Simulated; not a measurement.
# Mo8Te6, PBE: a self-consistent calculation at fixed positions

Program: an electronic-structure code (development build), plane waves with its own PAW datasets. The cell is a slab in vacuum. It was generated, and needn't be a real material.

## Input

Lengths are in Å, energies in eV and positions fractional. Keys for the starting density, mixing and convergence are left out.

```yaml
crystal:
  lattice:
    - [7.39707, 0.0, 0.0]
    - [0.080905, 12.110826, 0.0]
    - [0.0, 0.0, 20.77656129]
  atoms:
    - { symbol: Mo, position: [0.097077, 0.071378, 0.4328536] }
    - { symbol: Mo, position: [0.963437, 0.739319, 0.45392163] }
    - { symbol: Mo, position: [0.220921, 0.352184, 0.47551557] }
    - { symbol: Mo, position: [0.281911, 0.687057, 0.53517164] }
    - { symbol: Mo, position: [0.706149, 0.023211, 0.53408203] }
    - { symbol: Mo, position: [0.61576, 0.610374, 0.45211247] }
    - { symbol: Mo, position: [0.466191, 0.93701, 0.45261251] }
    - { symbol: Mo, position: [0.753466, 0.320381, 0.4742542] }
    - { symbol: Te, position: [0.121554, 0.906926, 0.52792171] }
    - { symbol: Te, position: [0.453088, 0.160539, 0.48738524] }
    - { symbol: Te, position: [0.955351, 0.47844, 0.49546747] }
    - { symbol: Te, position: [0.59649, 0.738359, 0.54782917] }
    - { symbol: Te, position: [0.97093, 0.233986, 0.56029703] }
    - { symbol: Te, position: [0.474844, 0.477107, 0.5671464] }
kpoints:
  mp_grid: { grid: [3, 2, 1], shift: [0.5, 0.5, 0.0] }
magnetization:
  spin_polarized: false
scf:
  occupations: { method: fermi_dirac }
hamiltonian:
  pseudopotentials: { kind: paw }
  xc: pbe
basis:
  ecutwfc: 420
efield:
  axis: 3
  dipole_correction: true
```

## Result

- Free energy: -81500.1379 eV per cell, -5821.4384 eV per atom (its zero depends on the PAW datasets)
- Energy extrapolated to zero smearing: -81499.6121 eV per cell
- Valence electrons: 208
- k-points at the start of the run: 3
- Spin: not polarised

Electrons near each atom are the smooth valence density's integral over a sphere (radii in Å: Mo 1.40, Te 1.40). The spheres may overlap, only waves up to 11 Å⁻¹ are summed, and the values aren't ionic charges.

| Atom | Electrons |
|---|---|
| Mo 1 | 12.15 |
| Mo 2 | 12.19 |
| Mo 3 | 12.37 |
| Mo 4 | 12.47 |
| Mo 5 | 12.29 |
| Mo 6 | 12.35 |
| Mo 7 | 12.27 |
| Mo 8 | 12.47 |
| Te 9 | 14.09 |
| Te 10 | 14.13 |
| Te 11 | 14.28 |
| Te 12 | 14.28 |
| Te 13 | 14.06 |
| Te 14 | 13.98 |

Long-wave Fourier components of the smooth valence density, as its integral over the cell times exp(-iG·r), in electrons:

| h k l | d, Å | Re | Im |
|---|---|---|---|
| 0 0 1 | 20.777 | -198 | 1.95 |
| 0 1 0 | 12.111 | -1.47 | 0.08 |
| 0 1 1 | 10.463 | 0.59 | -5.33 |
| 0 1 -1 | 10.463 | 2.41 | 5.42 |
| 0 0 2 | 10.388 | 169 | -3.29 |
| 0 1 2 | 7.885 | 0.70 | 8.17 |
| 0 1 -2 | 7.885 | -3.87 | -9.15 |
| 1 0 0 | 7.397 | -3.94 | -0.33 |
| 1 0 1 | 6.968 | 2.50 | -4.30 |
| 1 0 -1 | 6.968 | 4.64 | 4.78 |
| 0 0 3 | 6.926 | -128 | 3.55 |
| 1 1 0 | 6.332 | 4.97 | -23.8 |
| 1 -1 0 | 6.294 | 3.34 | 5.50 |
| 1 1 1 | 6.056 | -5.05 | 32.8 |

This state isn't known to be the ground state.
